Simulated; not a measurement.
# CsBr, a composed functional: a self-consistent calculation at fixed positions

Program: an electronic-structure code (development build), plane waves with its own PAW datasets. The cell matches entry 9008788 of the Crystallography Open Database, at 0.982 times its volume per atom.

## Input

Lengths are in Å, energies in eV and positions fractional. Keys for the starting density, mixing and convergence are left out.

```yaml
crystal:
  lattice:
    - [4.260486, 0.0, 0.0]
    - [0.0, 4.260486, 0.0]
    - [0.0, 0.0, 4.260486]
  atoms:
    - { symbol: Cs, position: [0.0, 0.0, 0.0] }
    - { symbol: Br, position: [0.5, 0.5, 0.5] }
kpoints:
  mp_grid: { grid: [4, 4, 4], shift: [0.0, 0.0, 0.0] }
magnetization:
  spin_polarized: false
scf:
  occupations: { method: fermi_dirac }
  lower_state_search: "off"
hamiltonian:
  pseudopotentials: { kind: paw }
  xc: { exchange: { rpbe: 0.45, slater: 0.55 }, correlation: pbe }
basis:
  ecutwfc: 420
```

## Result

- Free energy: -8267.5200 eV per cell, -4133.7600 eV per atom (its zero depends on the PAW datasets)
- Energy extrapolated to zero smearing: -8267.5200 eV per cell
- Valence electrons: 16
- k-points at the start of the run: 10
- Spin: not polarised

Electrons near each atom are the smooth valence density's integral over a sphere (radii in Å: Cs 1.40, Br 1.40). The spheres may overlap, only waves up to 11 Å⁻¹ are summed, and the values aren't ionic charges.

| Atom | Electrons |
|---|---|
| Cs 1 | 6.68 |
| Br 2 | 6.06 |

Long-wave Fourier components of the smooth valence density, as its integral over the cell times exp(-iG·r), in electrons:

| h k l | d, Å | Re | Im |
|---|---|---|---|
| 0 0 1 | 4.261 | 0.34 | 0.00 |
| 0 1 0 | 4.261 | 0.34 | 0.00 |
| 1 0 0 | 4.261 | 0.34 | 0.00 |
| 0 1 1 | 3.013 | 5.90 | 0.00 |
| 0 1 -1 | 3.013 | 5.90 | 0.00 |
| 1 0 1 | 3.013 | 5.90 | 0.00 |
| 1 0 -1 | 3.013 | 5.90 | 0.00 |
| 1 1 0 | 3.013 | 5.90 | 0.00 |
| 1 -1 0 | 3.013 | 5.90 | 0.00 |
| 1 1 1 | 2.460 | 0.07 | 0.00 |
| 1 1 -1 | 2.460 | 0.07 | 0.00 |
| 1 -1 1 | 2.460 | 0.07 | 0.00 |
| 1 -1 -1 | 2.460 | 0.07 | 0.00 |
| 0 0 2 | 2.130 | 1.93 | 0.00 |

This state isn't known to be the ground state.
